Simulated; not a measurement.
# O4Zr2, BLYP: a self-consistent calculation at fixed positions

Program: an electronic-structure code (development build), plane waves with its own PAW datasets. The cell is strained, with displaced atoms. It was generated, and needn't be a real material.

## Input

Lengths are in Å, energies in eV and positions fractional. Keys for the starting density, mixing and convergence are left out.

```yaml
crystal:
  lattice:
    - [3.58737032, 0.00547984, 0.01192184]
    - [0.00547984, 3.65952126, -0.01824742]
    - [0.01720023, -0.02632645, 5.22923685]
  atoms:
    - { symbol: O, position: [0.00695146, 0.50352973, 0.05141393] }
    - { symbol: O, position: [0.00594553, 0.49692325, 0.55307446] }
    - { symbol: O, position: [0.49131084, 0.99863576, 0.44680305] }
    - { symbol: O, position: [0.49697859, 0.00589636, 0.95231461] }
    - { symbol: Zr, position: [0.0022626, 0.99753882, 0.98642892] }
    - { symbol: Zr, position: [0.51844155, 0.49814481, 0.49387894] }
kpoints:
  mp_grid: { grid: [5, 5, 4], shift: [0.0, 0.5, 0.0] }
magnetization:
  spin_polarized: false
scf:
  occupations: { method: fermi_dirac }
  lower_state_search: "off"
hamiltonian:
  pseudopotentials: { kind: paw }
  xc: blyp
basis:
  ecutwfc: 420
```

## Result

- Free energy: -10672.9047 eV per cell, -1778.8175 eV per atom (its zero depends on the PAW datasets)
- Energy extrapolated to zero smearing: -10672.9047 eV per cell
- Valence electrons: 48
- k-points at the start of the run: 51
- Spin: not polarised

Electrons near each atom are the smooth valence density's integral over a sphere (radii in Å: O 0.95, Zr 1.40). The spheres may overlap, only waves up to 11 Å⁻¹ are summed, and the values aren't ionic charges.

| Atom | Electrons |
|---|---|
| O 1 | 5.96 |
| O 2 | 6.02 |
| O 3 | 5.98 |
| O 4 | 6.05 |
| Zr 5 | 11.75 |
| Zr 6 | 11.72 |

Long-wave Fourier components of the smooth valence density, as its integral over the cell times exp(-iG·r), in electrons:

| h k l | d, Å | Re | Im |
|---|---|---|---|
| 0 0 1 | 5.229 | 0.06 | 0.28 |
| 0 1 0 | 3.659 | 0.01 | -0.10 |
| 1 0 0 | 3.587 | 0.04 | -0.06 |
| 0 1 -1 | 3.012 | 11.8 | -0.40 |
| 0 1 1 | 2.984 | 11.9 | 0.69 |
| 1 0 1 | 2.967 | 11.6 | 0.28 |
| 1 0 -1 | 2.949 | 11.6 | -1.55 |
| 0 0 2 | 2.615 | 23.7 | 1.14 |
| 1 1 0 | 2.566 | -6.74 | -0.34 |
| 1 -1 0 | 2.558 | -6.75 | -0.86 |
| 1 -1 1 | 2.308 | -0.08 | 0.52 |
| 1 1 -1 | 2.305 | 0.01 | 0.63 |
| 1 1 1 | 2.301 | -0.09 | 1.15 |
| 1 -1 -1 | 2.287 | 0.01 | -0.02 |

This state isn't known to be the ground state.
